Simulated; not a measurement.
# Na4S2O6, a composed functional: a self-consistent calculation at fixed positions

Program: an electronic-structure code (development build), plane waves with its own PAW datasets. The cell is strained, with displaced atoms. It was generated, and needn't be a real material.

## Input

Lengths are in Å, energies in eV and positions fractional. Keys for the starting density, mixing and convergence are left out.

```yaml
crystal:
  lattice:
    - [2.737437, 4.742166, 0.001414]
    - [-2.732461, 4.739293, -0.001362]
    - [0.003129, 3.4e-05, 6.167005]
  atoms:
    - { symbol: Na, position: [0.974956, 0.007164, 0.994999] }
    - { symbol: Na, position: [0.994835, 0.998544, 0.50547] }
    - { symbol: Na, position: [0.328792, 0.342789, 0.66053] }
    - { symbol: Na, position: [0.673733, 0.660626, 0.341002] }
    - { symbol: S, position: [0.328179, 0.328749, 0.15845] }
    - { symbol: S, position: [0.653684, 0.669046, 0.8347] }
    - { symbol: O, position: [0.137634, 0.270871, 0.25569] }
    - { symbol: O, position: [0.600409, 0.130458, 0.248512] }
    - { symbol: O, position: [0.274768, 0.593613, 0.246716] }
    - { symbol: O, position: [0.853121, 0.731712, 0.74971] }
    - { symbol: O, position: [0.390062, 0.874882, 0.757856] }
    - { symbol: O, position: [0.756661, 0.396746, 0.733655] }
kpoints:
  mp_grid: { grid: [4, 4, 3], shift: [0.0, 0.5, 0.5] }
magnetization:
  spin_polarized: false
scf:
  occupations: { method: fermi_dirac, width: 0.044 }
  lower_state_search: "off"
hamiltonian:
  pseudopotentials: { kind: paw }
  xc: { exchange: r2scan, correlation: pbesol }
basis:
  ecutwfc: 500
```

## Result

- Free energy: -11201.7667 eV per cell, -933.4806 eV per atom (its zero depends on the PAW datasets)
- Energy extrapolated to zero smearing: -11201.7667 eV per cell
- Valence electrons: 84
- k-points at the start of the run: 24
- Spin: not polarised

Electrons near each atom are the smooth valence density's integral over a sphere (radii in Å: Na 1.40, S 1.32, O 0.95). The spheres may overlap, only waves up to 11 Å⁻¹ are summed, and the values aren't ionic charges.

| Atom | Electrons |
|---|---|
| Na 1 | 8.29 |
| Na 2 | 8.28 |
| Na 3 | 8.22 |
| Na 4 | 8.24 |
| S 5 | 10.00 |
| S 6 | 10.05 |
| O 7 | 6.18 |
| O 8 | 6.07 |
| O 9 | 6.08 |
| O 10 | 6.15 |
| O 11 | 6.13 |
| O 12 | 6.08 |

Long-wave Fourier components of the smooth valence density, as its integral over the cell times exp(-iG·r), in electrons:

| h k l | d, Å | Re | Im |
|---|---|---|---|
| 0 0 1 | 6.167 | -3.86 | 0.63 |
| 1 1 0 | 4.741 | 0.15 | 0.40 |
| 1 0 0 | 4.740 | 1.47 | 1.33 |
| 0 1 0 | 4.736 | 0.47 | -0.61 |
| 1 0 1 | 3.760 | -4.38 | 1.06 |
| 1 1 1 | 3.759 | 8.48 | 1.21 |
| 1 1 -1 | 3.759 | -4.79 | 0.51 |
| 0 1 -1 | 3.758 | 8.91 | -0.56 |
| 1 0 -1 | 3.757 | 6.85 | -1.10 |
| 0 1 1 | 3.755 | -2.93 | 0.79 |
| 0 0 2 | 3.083 | -21.6 | -0.51 |
| 2 1 0 | 2.738 | 23.2 | 0.72 |
| 1 2 0 | 2.735 | 23.4 | 0.98 |
| 1 -1 0 | 2.735 | 22.6 | 2.09 |

This state isn't known to be the ground state.
